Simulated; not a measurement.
# PrCa2Al2, PBE: a self-consistent calculation at fixed positions

Program: an electronic-structure code (development build), plane waves with its own PAW datasets. The cell is a crystal's, with a point defect. It was generated, and needn't be a real material.

## Input

Lengths are in Å, energies in eV and positions fractional. Keys for the starting density, mixing and convergence are left out.

```yaml
crystal:
  lattice:
    - [0.055009, 4.57869, 0.028535]
    - [4.772052, 0.055009, -0.009439]
    - [2.42581, 2.279729, -6.1508]
  atoms:
    - { symbol: Pr, position: [0.38912, 0.391015, 0.236157] }
    - { symbol: Ca, position: [0.641969, 0.620854, 0.749643] }
    - { symbol: Ca, position: [0.00242, 0.002912, 0.006065] }
    - { symbol: Al, position: [0.754126, 0.262197, 0.490986] }
    - { symbol: Al, position: [0.259979, 0.745769, 0.506484] }
kpoints:
  mp_grid: { grid: [4, 4, 3], shift: [0.0, 0.5, 0.0] }
magnetization:
  spin_polarized: false
scf:
  occupations: { method: fermi_dirac, width: 0.0115 }
  lower_state_search: "off"
hamiltonian:
  pseudopotentials: { kind: paw }
  xc: pbe
basis:
  ecutwfc: 420
```

## Result

- Free energy: -11640.9253 eV per cell, -2328.1851 eV per atom (its zero depends on the PAW datasets)
- Energy extrapolated to zero smearing: -11640.9206 eV per cell
- Valence electrons: 39
- k-points at the start of the run: 24
- Spin: not polarised

Electrons near each atom are the smooth valence density's integral over a sphere (radii in Å: Pr 1.40, Ca 1.40, Al 1.40). The spheres may overlap, only waves up to 11 Å⁻¹ are summed, and the values aren't ionic charges.

| Atom | Electrons |
|---|---|
| Pr 1 | 10.63 |
| Ca 2 | 8.69 |
| Ca 3 | 8.37 |
| Al 4 | 2.07 |
| Al 5 | 2.03 |

Long-wave Fourier components of the smooth valence density, as its integral over the cell times exp(-iG·r), in electrons:

| h k l | d, Å | Re | Im |
|---|---|---|---|
| 0 0 1 | 6.160 | 4.95 | -2.30 |
| 0 1 1 | 4.455 | -3.68 | 0.42 |
| 0 1 0 | 4.443 | -4.78 | -0.52 |
| 1 0 0 | 4.308 | -3.76 | 0.13 |
| 1 0 1 | 4.274 | -4.05 | 0.99 |
| 1 1 1 | 3.343 | 16.8 | -1.47 |
| 1 -1 0 | 3.265 | 16.6 | -0.68 |
| 0 1 2 | 3.119 | 13.8 | -0.11 |
| 0 1 -1 | 3.106 | 13.1 | -0.52 |
| 0 0 2 | 3.080 | -4.67 | -1.29 |
| 1 0 -1 | 3.076 | 13.4 | -1.00 |
| 1 0 2 | 3.038 | 12.7 | -0.60 |
| 1 1 0 | 2.946 | 6.78 | -0.45 |
| 1 1 2 | 2.930 | 6.44 | -0.47 |

This state isn't known to be the ground state.
